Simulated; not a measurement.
# F12Sn2Cu2, PBE: a self-consistent calculation at fixed positions

Program: an electronic-structure code (development build), plane waves with its own PAW datasets. The cell matches entry 8103869 of the Crystallography Open Database, at 1.046 times its volume per atom.

## Input

Lengths are in Å, energies in eV and positions fractional. Keys for the starting density, mixing and convergence are left out.

```yaml
crystal:
  lattice:
    - [3.28780144, 4.64470362, 0.0]
    - [7.88495537, -4.64470362, 0.0]
    - [-0.23490604, -3.11575357, 4.33380334]
  atoms:
    - { symbol: F, position: [0.433, 0.315, 0.871] }
    - { symbol: F, position: [0.933, 0.815, 0.871] }
    - { symbol: F, position: [0.067, 0.185, 0.129] }
    - { symbol: F, position: [0.567, 0.685, 0.129] }
    - { symbol: F, position: [0.3065, 0.4305, 0.266] }
    - { symbol: F, position: [0.8065, 0.9305, 0.266] }
    - { symbol: F, position: [0.1935, 0.0695, 0.734] }
    - { symbol: F, position: [0.6935, 0.5695, 0.734] }
    - { symbol: Sn, position: [0.25, 0.25, 0.5] }
    - { symbol: Sn, position: [0.75, 0.75, 0.5] }
    - { symbol: Cu, position: [0.0, 0.0, 0.0], spin: 1.0 }
    - { symbol: Cu, position: [0.5, 0.5, 0.0], spin: 1.0 }
    - { symbol: F, position: [0.3735, 0.8765, 0.364] }
    - { symbol: F, position: [0.8735, 0.3765, 0.364] }
    - { symbol: F, position: [0.1265, 0.6235, 0.636] }
    - { symbol: F, position: [0.6265, 0.1235, 0.636] }
kpoints:
  mp_grid: { grid: [4, 2, 4], shift: [0.0, 0.5, 0.0] }
magnetization:
  spin_polarized: true
scf:
  occupations: { method: fermi_dirac }
hamiltonian:
  pseudopotentials: { kind: paw }
  xc: pbe
basis:
  ecutwfc: 420
```

## Result

- Free energy: -34999.1975 eV per cell, -2187.4498 eV per atom (its zero depends on the PAW datasets)
- Energy extrapolated to zero smearing: -34999.1276 eV per cell
- Valence electrons: 150
- k-points at the start of the run: 16
- Spin: collinear
- Total spin moment of the cell: about 2.0 μB

Electrons near each atom are the smooth valence density's integral over a sphere (radii in Å: F 0.96, Sn 1.40, Cu 1.40). The spheres may overlap, only waves up to 11 Å⁻¹ are summed, and the values aren't ionic charges. The spin moments are the program's own, from other spheres that don't overlap.

| Atom | Electrons | Spin moment, μB |
|---|---|---|
| F 1 | 6.73 | 0.05 |
| F 2 | 6.73 | 0.05 |
| F 3 | 6.73 | 0.05 |
| F 4 | 6.73 | 0.05 |
| F 5 | 6.72 | 0.02 |
| F 6 | 6.72 | 0.02 |
| F 7 | 6.72 | 0.02 |
| F 8 | 6.72 | 0.02 |
| Sn 9 | 12.79 | 0.00 |
| Sn 10 | 12.79 | 0.00 |
| Cu 11 | 18.52 | 0.76 |
| Cu 12 | 18.52 | 0.76 |
| F 13 | 6.72 | 0.05 |
| F 14 | 6.72 | 0.05 |
| F 15 | 6.72 | 0.05 |
| F 16 | 6.72 | 0.05 |

Long-wave Fourier components of the smooth valence density, as its integral over the cell times exp(-iG·r), in electrons:

| h k l | d, Å | Re | Im |
|---|---|---|---|
| 1 1 0 | 4.700 | 9.68 | 0.00 |
| 1 -1 -1 | 4.380 | 10.1 | 0.00 |
| 0 0 1 | 4.334 | 10.5 | 0.00 |
| 0 2 0 | 4.275 | 11.7 | 0.00 |
| 1 1 -1 | 3.933 | 62.3 | 0.00 |
| 1 -1 0 | 3.771 | 60.6 | 0.00 |
| 0 2 1 | 3.769 | 60.3 | 0.00 |
| 2 0 -1 | 2.835 | 36.5 | 0.00 |
| 1 3 0 | 2.777 | 31.4 | 0.00 |
| 1 1 1 | 2.748 | 32.4 | 0.00 |
| 1 -1 -2 | 2.669 | 18.3 | 0.00 |
| 0 2 -1 | 2.621 | 10.3 | 0.00 |
| 1 -3 -1 | 2.590 | 11.6 | 0.00 |
| 2 2 -1 | 2.450 | 16.6 | 0.00 |

This state isn't known to be the ground state.
